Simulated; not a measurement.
# EuBeH3, a composed functional: a self-consistent calculation at fixed positions

Program: an electronic-structure code (development build), plane waves with its own PAW datasets. The cell is a known structure type with other elements put in, then strained and with its atoms displaced. It was generated, and needn't be a real material.

## Input

Lengths are in Å, energies in eV and positions fractional. Keys for the starting density, mixing and convergence are left out.

```yaml
crystal:
  lattice:
    - [3.372672, -0.00556, -0.036179]
    - [-0.00556, 3.430617, 0.010788]
    - [-0.036179, 0.010788, 3.429306]
  atoms:
    - { symbol: Eu, position: [0.490678, 0.486867, 0.493537] }
    - { symbol: Be, position: [0.996568, 0.001949, 0.010072] }
    - { symbol: H, position: [0.982739, 0.001175, 0.496223] }
    - { symbol: H, position: [0.488891, 0.996228, 0.980077] }
    - { symbol: H, position: [0.981081, 0.486562, 0.01145] }
kpoints:
  mp_grid: { grid: [5, 5, 5], shift: [0.0, 0.5, 0.0] }
magnetization:
  spin_polarized: false
scf:
  occupations: { method: fermi_dirac }
  lower_state_search: standard
hamiltonian:
  pseudopotentials: { kind: paw }
  xc: { exchange: r2scan, correlation: pbe }
basis:
  ecutwfc: 500
```

## Result

- Free energy: -8914.2715 eV per cell, -1782.8543 eV per atom (its zero depends on the PAW datasets)
- Energy extrapolated to zero smearing: -8914.2059 eV per cell
- Valence electrons: 22
- k-points at the start of the run: 63
- Spin: not polarised

Electrons near each atom are the smooth valence density's integral over a sphere (radii in Å: Eu 1.40, Be 1.31, H 0.66). The spheres may overlap, only waves up to 11 Å⁻¹ are summed, and the values aren't ionic charges.

| Atom | Electrons |
|---|---|
| Eu 1 | 15.05 |
| Be 2 | 2.29 |
| H 3 | 0.70 |
| H 4 | 0.70 |
| H 5 | 0.70 |

Long-wave Fourier components of the smooth valence density, as its integral over the cell times exp(-iG·r), in electrons:

| h k l | d, Å | Re | Im |
|---|---|---|---|
| 0 1 0 | 3.431 | -9.24 | -0.98 |
| 0 0 1 | 3.429 | -9.29 | -0.48 |
| 1 0 0 | 3.372 | -9.16 | -0.49 |
| 0 1 1 | 2.433 | 7.41 | 1.00 |
| 1 0 -1 | 2.430 | 7.46 | 0.26 |
| 0 1 -1 | 2.418 | 7.40 | 0.20 |
| 1 -1 0 | 2.409 | 7.36 | -0.15 |
| 1 1 0 | 2.401 | 7.27 | 0.96 |
| 1 0 1 | 2.379 | 7.22 | 0.56 |
| 1 -1 -1 | 1.989 | -7.20 | 0.33 |
| 1 1 -1 | 1.977 | -7.10 | -0.73 |
| 1 1 1 | 1.957 | -6.95 | -1.26 |
| 1 -1 1 | 1.953 | -7.03 | -0.22 |
| 0 2 0 | 1.715 | 5.38 | 0.80 |

This state isn't known to be the ground state.
